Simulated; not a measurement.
# Pt4Bi4, PBE: a self-consistent calculation at fixed positions

Program: an electronic-structure code (development build), plane waves with its own PAW datasets. The cell is disordered. It was generated, and needn't be a real material.

## Input

Lengths are in Å, energies in eV and positions fractional. Keys for the starting density, mixing and convergence are left out.

```yaml
crystal:
  lattice:
    - [4.761296, 1.856256, -0.470864]
    - [-0.716201, 6.852239, -1.000405]
    - [1.539553, -0.708362, 6.03062]
  atoms:
    - { symbol: Pt, position: [0.579315, 0.830807, 0.589499] }
    - { symbol: Pt, position: [0.036554, 0.364431, 0.184328] }
    - { symbol: Pt, position: [0.615347, 0.21356, 0.982609] }
    - { symbol: Pt, position: [0.367922, 0.327391, 0.536085] }
    - { symbol: Bi, position: [0.788201, 0.496849, 0.783779] }
    - { symbol: Bi, position: [0.083888, 0.819049, 0.852894] }
    - { symbol: Bi, position: [0.971277, 0.045287, 0.499577] }
    - { symbol: Bi, position: [0.49334, 0.897978, 0.158497] }
kpoints:
  mp_grid: { grid: [4, 3, 3], shift: [0.5, 0.5, 0.5] }
magnetization:
  spin_polarized: false
scf:
  occupations: { method: fermi_dirac }
  lower_state_search: "off"
hamiltonian:
  pseudopotentials: { kind: paw }
  xc: pbe
basis:
  ecutwfc: 420
```

## Result

- Free energy: -99674.7524 eV per cell, -12459.3441 eV per atom (its zero depends on the PAW datasets)
- Energy extrapolated to zero smearing: -99674.6477 eV per cell
- Valence electrons: 132
- k-points at the start of the run: 18
- Spin: not polarised

Electrons near each atom are the smooth valence density's integral over a sphere (radii in Å: Pt 1.40, Bi 1.40). The spheres may overlap, only waves up to 11 Å⁻¹ are summed, and the values aren't ionic charges.

| Atom | Electrons |
|---|---|
| Pt 1 | 16.82 |
| Pt 2 | 16.64 |
| Pt 3 | 16.76 |
| Pt 4 | 16.71 |
| Bi 5 | 12.86 |
| Bi 6 | 12.83 |
| Bi 7 | 12.80 |
| Bi 8 | 12.86 |

Long-wave Fourier components of the smooth valence density, as its integral over the cell times exp(-iG·r), in electrons:

| h k l | d, Å | Re | Im |
|---|---|---|---|
| 0 1 0 | 6.354 | 8.30 | -12.5 |
| 0 0 1 | 5.915 | -2.27 | 10.7 |
| 0 1 -1 | 5.230 | 9.71 | -0.32 |
| 1 0 0 | 4.848 | -7.23 | 9.40 |
| 1 1 0 | 4.617 | -12.9 | -2.44 |
| 1 0 1 | 4.152 | -6.56 | 5.33 |
| 0 1 1 | 3.776 | -17.5 | -6.34 |
| 1 1 -1 | 3.732 | 13.5 | -12.5 |
| 1 1 1 | 3.555 | -1.35 | 14.6 |
| 1 0 -1 | 3.445 | 13.9 | 11.7 |
| 1 -1 1 | 3.402 | -11.8 | -8.34 |
| 1 -1 0 | 3.376 | -6.37 | 4.33 |
| 0 2 -1 | 3.260 | -11.8 | -2.61 |
| 0 2 0 | 3.177 | -11.9 | 35.5 |

This state isn't known to be the ground state.
